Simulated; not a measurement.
# Sn2P2O6H2, a composed functional: a self-consistent calculation at fixed positions

Program: an electronic-structure code (development build), plane waves with its own PAW datasets. The cell is a known structure type with other elements put in, at an estimated volume, with no exact symmetry. It was generated, and needn't be a real material.

## Input

Lengths are in Å, energies in eV and positions fractional. Keys for the starting density, mixing and convergence are left out.

```yaml
crystal:
  lattice:
    - [4.59084619, 0.04303095, 4.03730719]
    - [3.48718106, -6.51521301, -0.07630346]
    - [2.45308059, -0.0031652, -4.1385016]
  atoms:
    - { symbol: Sn, position: [0.76108, 0.271397, 0.827578] }
    - { symbol: Sn, position: [0.02781, 0.734313, 0.597248] }
    - { symbol: P, position: [0.35959, 0.282365, 0.256524] }
    - { symbol: P, position: [0.639645, 0.719104, 0.034212] }
    - { symbol: O, position: [0.596605, 0.162249, 0.180261] }
    - { symbol: O, position: [0.758436, 0.840314, 0.842568] }
    - { symbol: O, position: [0.151899, 0.432421, 0.967009] }
    - { symbol: O, position: [0.585086, 0.559891, 0.906718] }
    - { symbol: O, position: [0.407132, 0.389222, 0.485715] }
    - { symbol: O, position: [0.784581, 0.618287, 0.372625] }
    - { symbol: H, position: [0.272284, 0.144851, 0.375383] }
    - { symbol: H, position: [0.412692, 0.856262, 0.022124] }
kpoints:
  mp_grid: { grid: [4, 3, 4], shift: [0.5, 0.5, 0.5] }
magnetization:
  spin_polarized: false
scf:
  occupations: { method: fermi_dirac }
  lower_state_search: "off"
hamiltonian:
  pseudopotentials: { kind: paw }
  xc: { exchange: r2scan, correlation: pbe }
basis:
  ecutwfc: 500
```

## Result

- Free energy: -17042.2571 eV per cell, -1420.1881 eV per atom (its zero depends on the PAW datasets)
- Energy extrapolated to zero smearing: -17042.2571 eV per cell
- Valence electrons: 76
- k-points at the start of the run: 24
- Spin: not polarised

Electrons near each atom are the smooth valence density's integral over a sphere (radii in Å: Sn 1.40, P 1.39, O 0.95, H 0.66). The spheres may overlap, only waves up to 11 Å⁻¹ are summed, and the values aren't ionic charges.

| Atom | Electrons |
|---|---|
| Sn 1 | 11.99 |
| Sn 2 | 11.96 |
| P 3 | 8.37 |
| P 4 | 8.34 |
| O 5 | 5.87 |
| O 6 | 5.88 |
| O 7 | 5.91 |
| O 8 | 5.91 |
| O 9 | 5.91 |
| O 10 | 5.91 |
| H 11 | 0.83 |
| H 12 | 0.80 |

Long-wave Fourier components of the smooth valence density, as its integral over the cell times exp(-iG·r), in electrons:

| h k l | d, Å | Re | Im |
|---|---|---|---|
| 0 1 0 | 6.535 | -16.2 | -0.07 |
| 1 0 0 | 5.487 | -2.56 | 17.4 |
| 1 1 0 | 5.430 | -1.74 | 17.0 |
| 0 0 1 | 4.447 | 5.05 | 10.4 |
| 0 1 1 | 4.444 | -5.06 | -10.7 |
| 1 0 -1 | 4.103 | 0.06 | -0.52 |
| 1 -1 0 | 3.550 | 3.07 | -9.65 |
| 1 2 0 | 3.504 | 1.54 | -9.21 |
| 1 -1 -1 | 3.488 | -1.36 | 20.5 |
| 1 1 -1 | 3.462 | 0.78 | -20.4 |
| 1 1 1 | 3.420 | -0.15 | 0.03 |
| 0 2 0 | 3.267 | -16.9 | 0.95 |
| 0 1 -1 | 3.206 | 5.04 | -5.48 |
| 0 2 1 | 3.202 | -5.83 | -4.72 |

This state isn't known to be the ground state.
